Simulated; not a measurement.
# PbGeS4Tm2, r2SCAN: a self-consistent calculation at fixed positions

Program: an electronic-structure code (development build), plane waves with its own PAW datasets. The cell is a known structure type with other elements put in, at an estimated volume. It was generated, and needn't be a real material.

## Input

Lengths are in Å, energies in eV and positions fractional. Keys for the starting density, mixing and convergence are left out.

```yaml
crystal:
  lattice:
    - [-3.47483283, 3.47483283, 4.13432882]
    - [3.47483283, -3.47483283, 4.13432882]
    - [3.47483283, 3.47483283, -4.13432882]
  atoms:
    - { symbol: Pb, position: [0.0, 0.0, 0.0] }
    - { symbol: Ge, position: [0.5, 0.5, 0.0] }
    - { symbol: S, position: [0.4654, 0.4654, 0.606] }
    - { symbol: S, position: [0.5346, 0.1406, 0.0] }
    - { symbol: S, position: [0.8594, 0.8594, 0.394] }
    - { symbol: S, position: [0.1406, 0.5346, 0.0] }
    - { symbol: Tm, position: [0.75, 0.25, 0.5] }
    - { symbol: Tm, position: [0.25, 0.75, 0.5] }
kpoints:
  mp_grid: { grid: [4, 4, 4], shift: [0.0, 0.0, 0.0] }
magnetization:
  spin_polarized: false
scf:
  occupations: { method: gaussian, width: 0.0456 }
  lower_state_search: standard
hamiltonian:
  pseudopotentials: { kind: paw }
  xc: r2scan
basis:
  ecutwfc: 500
```

## Result

- Free energy: -45698.7201 eV per cell, -5712.3400 eV per atom (its zero depends on the PAW datasets)
- Energy extrapolated to zero smearing: -45698.7044 eV per cell
- Valence electrons: 98
- k-points at the start of the run: 13
- Spin: not polarised

Electrons near each atom are the smooth valence density's integral over a sphere (radii in Å: Pb 1.40, Ge 1.40, S 1.32, Tm 1.40). The spheres may overlap, only waves up to 11 Å⁻¹ are summed, and the values aren't ionic charges.

| Atom | Electrons |
|---|---|
| Pb 1 | 11.80 |
| Ge 2 | 13.00 |
| S 3 | 5.44 |
| S 4 | 5.44 |
| S 5 | 5.44 |
| S 6 | 5.44 |
| Tm 7 | 20.99 |
| Tm 8 | 20.99 |

Long-wave Fourier components of the smooth valence density, as its integral over the cell times exp(-iG·r), in electrons:

| h k l | d, Å | Re | Im |
|---|---|---|---|
| 0 1 0 | 5.320 | -4.21 | 0.00 |
| 0 1 -1 | 5.320 | -4.21 | 0.00 |
| 1 0 0 | 5.320 | -4.21 | 0.00 |
| 1 0 -1 | 5.320 | -4.21 | 0.00 |
| 0 0 1 | 4.914 | -14.4 | 0.00 |
| 1 -1 0 | 4.914 | -14.4 | 0.00 |
| 1 1 -1 | 4.134 | -23.3 | 0.00 |
| 1 -1 1 | 3.475 | 42.4 | 0.00 |
| 1 -1 -1 | 3.475 | 42.4 | 0.00 |
| 0 2 -1 | 3.164 | 49.9 | -9.32 |
| 1 1 0 | 3.164 | 49.9 | 9.32 |
| 1 1 -2 | 3.164 | 49.9 | 9.32 |
| 2 0 -1 | 3.164 | 49.9 | -9.32 |
| 0 1 1 | 2.909 | -0.85 | -5.05 |

This state isn't known to be the ground state.
